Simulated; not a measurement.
# Ir2S3SeSn2, PBE +U with spin-orbit coupling: a self-consistent calculation at fixed positions

Program: an electronic-structure code (development build), plane waves with its own PAW datasets. The cell is a crystal's, with a point defect. It was generated, and needn't be a real material.

## Input

Lengths are in Å, energies in eV and positions fractional. Keys for the starting density, mixing and convergence are left out.

```yaml
crystal:
  lattice:
    - [1.541344, 2.825024, -0.025336]
    - [-1.7314, 2.934753, -0.073857]
    - [0.255997, -0.302147, 17.534835]
  atoms:
    - { symbol: Ir, position: [0.313481, 0.366932, 0.250082], spin: 1, spin_axis: [0.0146, -0.01723, 0.99975] }
    - { symbol: Ir, position: [0.644661, 0.685728, 0.754661], spin: 1, spin_axis: [0.0146, -0.01723, 0.99975] }
    - { symbol: S, position: [0.990752, 0.989409, 0.171732] }
    - { symbol: S, position: [0.010626, 0.992613, 0.66031] }
    - { symbol: S, position: [0.989157, 0.991371, 0.336253] }
    - { symbol: Se, position: [0.98127, 0.011195, 0.837084] }
    - { symbol: Sn, position: [0.991173, 0.038586, 0.995398] }
    - { symbol: Sn, position: [0.009904, 0.00036, 0.496871] }
kpoints:
  mp_grid: { grid: [6, 6, 1], shift: [0.5, 0.5, 0.5] }
magnetization:
  noncollinear: true
  spin_orbit: true
scf:
  occupations: { method: fermi_dirac }
hamiltonian:
  pseudopotentials: { kind: paw_fr }
  xc: pbe
  hubbard:
    sites: [{ species: Ir, l: d, u_eff: 0.8 }]
    projectors: all-electron-ortho-atomic
basis:
  ecutwfc: 420
```

## Result

- Free energy: -44159.8772 eV per cell, -5519.9846 eV per atom (its zero depends on the PAW datasets)
- Energy extrapolated to zero smearing: -44159.7882 eV per cell
- Valence electrons: 96
- k-points at the start of the run: 36
- Spin: spinor wavefunctions, with every site's spin moment under 0.01 μB

Electrons near each atom are the smooth valence density's integral over a sphere (radii in Å: Ir 1.40, S 1.32, Se 1.40, Sn 1.40). The spheres may overlap, only waves up to 11 Å⁻¹ are summed, and the values aren't ionic charges.

| Atom | Electrons |
|---|---|
| Ir 1 | 16.25 |
| Ir 2 | 16.21 |
| S 3 | 5.53 |
| S 4 | 5.30 |
| S 5 | 5.46 |
| Se 6 | 15.45 |
| Sn 7 | 12.14 |
| Sn 8 | 12.10 |

Eigenvalues of the Hubbard occupation matrices (spin and orbital together):

- Ir 1 5d: 0.57 0.57 0.63 0.63 0.82 0.82 0.93 0.93 0.95 0.95
- Ir 2 5d: 0.60 0.60 0.64 0.64 0.84 0.84 0.93 0.93 0.94 0.94

Long-wave Fourier components of the smooth valence density, as its integral over the cell times exp(-iG·r), in electrons:

| h k l | d, Å | Re | Im |
|---|---|---|---|
| 0 0 1 | 17.522 | 5.29 | 8.37 |
| 0 0 2 | 8.761 | -20.7 | 11.0 |
| 0 0 3 | 5.841 | -10.6 | 2.12 |
| 0 0 4 | 4.380 | 32.9 | -6.66 |
| 0 0 5 | 3.504 | 6.03 | -8.19 |
| 0 1 0 | 2.924 | 23.3 | -0.52 |
| 0 0 6 | 2.920 | 14.3 | 2.48 |
| 0 1 -1 | 2.903 | 18.8 | -11.6 |
| 1 1 0 | 2.874 | 24.4 | -0.63 |
| 0 1 1 | 2.864 | -11.1 | 7.52 |
| 1 1 -1 | 2.851 | -13.1 | -7.27 |
| 1 1 1 | 2.821 | 20.6 | 5.43 |
| 0 1 -2 | 2.808 | 16.5 | -11.1 |
| 1 0 0 | 2.763 | 22.6 | 0.08 |

This state isn't known to be the ground state.
